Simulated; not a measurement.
# Er2Yb2O2, r2SCAN: a self-consistent calculation at fixed positions

Program: an electronic-structure code (development build), plane waves with its own PAW datasets. The cell is a known structure type with other elements put in, at an estimated volume. It was generated, and needn't be a real material.

## Input

Lengths are in Å, energies in eV and positions fractional. Keys for the starting density, mixing and convergence are left out.

```yaml
crystal:
  lattice:
    - [3.630202, 0.0, 0.0]
    - [0.0, 3.630202, 0.0]
    - [0.0, 0.0, 7.969812]
  atoms:
    - { symbol: Er, position: [0.0, 0.5, 0.67] }
    - { symbol: Er, position: [0.5, 0.0, 0.33] }
    - { symbol: Yb, position: [0.0, 0.5, 0.133] }
    - { symbol: Yb, position: [0.5, 0.0, 0.867] }
    - { symbol: O, position: [0.0, 0.0, 0.0] }
    - { symbol: O, position: [0.5, 0.5, 0.0] }
kpoints:
  mp_grid: { grid: [5, 5, 3], shift: [0.0, 0.0, 0.5] }
magnetization:
  spin_polarized: false
scf:
  occupations: { method: methfessel_paxton, width: 0.0562 }
hamiltonian:
  pseudopotentials: { kind: paw }
  xc: r2scan
basis:
  ecutwfc: 500
```

## Result

- Free energy: -52944.5494 eV per cell, -8824.0916 eV per atom (its zero depends on the PAW datasets)
- Energy extrapolated to zero smearing: -52944.5441 eV per cell
- Valence electrons: 104
- k-points at the start of the run: 38 (the crystal's symmetry wasn't imposed)
- Spin: not polarised

Electrons near each atom are the smooth valence density's integral over a sphere (radii in Å: Er 1.40, Yb 1.40, O 0.95). The spheres may overlap, only waves up to 11 Å⁻¹ are summed, and the values aren't ionic charges.

| Atom | Electrons |
|---|---|
| Er 1 | 20.12 |
| Er 2 | 20.12 |
| Yb 3 | 22.79 |
| Yb 4 | 22.79 |
| O 5 | 5.90 |
| O 6 | 5.90 |

Long-wave Fourier components of the smooth valence density, as its integral over the cell times exp(-iG·r), in electrons:

| h k l | d, Å | Re | Im |
|---|---|---|---|
| 0 0 1 | 7.970 | 21.9 | 0.00 |
| 0 0 2 | 3.985 | -11.7 | 0.00 |
| 0 1 1 | 3.304 | 0.00 | -1.06 |
| 0 1 -1 | 3.304 | 0.00 | 1.06 |
| 1 0 1 | 3.304 | 0.00 | 1.06 |
| 1 0 -1 | 3.304 | 0.00 | -1.06 |
| 0 1 2 | 2.684 | 0.00 | 53.3 |
| 0 1 -2 | 2.684 | 0.00 | -53.3 |
| 1 0 2 | 2.684 | 0.00 | -53.3 |
| 1 0 -2 | 2.684 | 0.00 | 53.3 |
| 0 0 3 | 2.657 | 10.9 | 0.00 |
| 1 1 0 | 2.567 | -47.6 | 0.00 |
| 1 -1 0 | 2.567 | -47.6 | 0.00 |
| 1 1 1 | 2.443 | 0.64 | 0.00 |

This state isn't known to be the ground state.
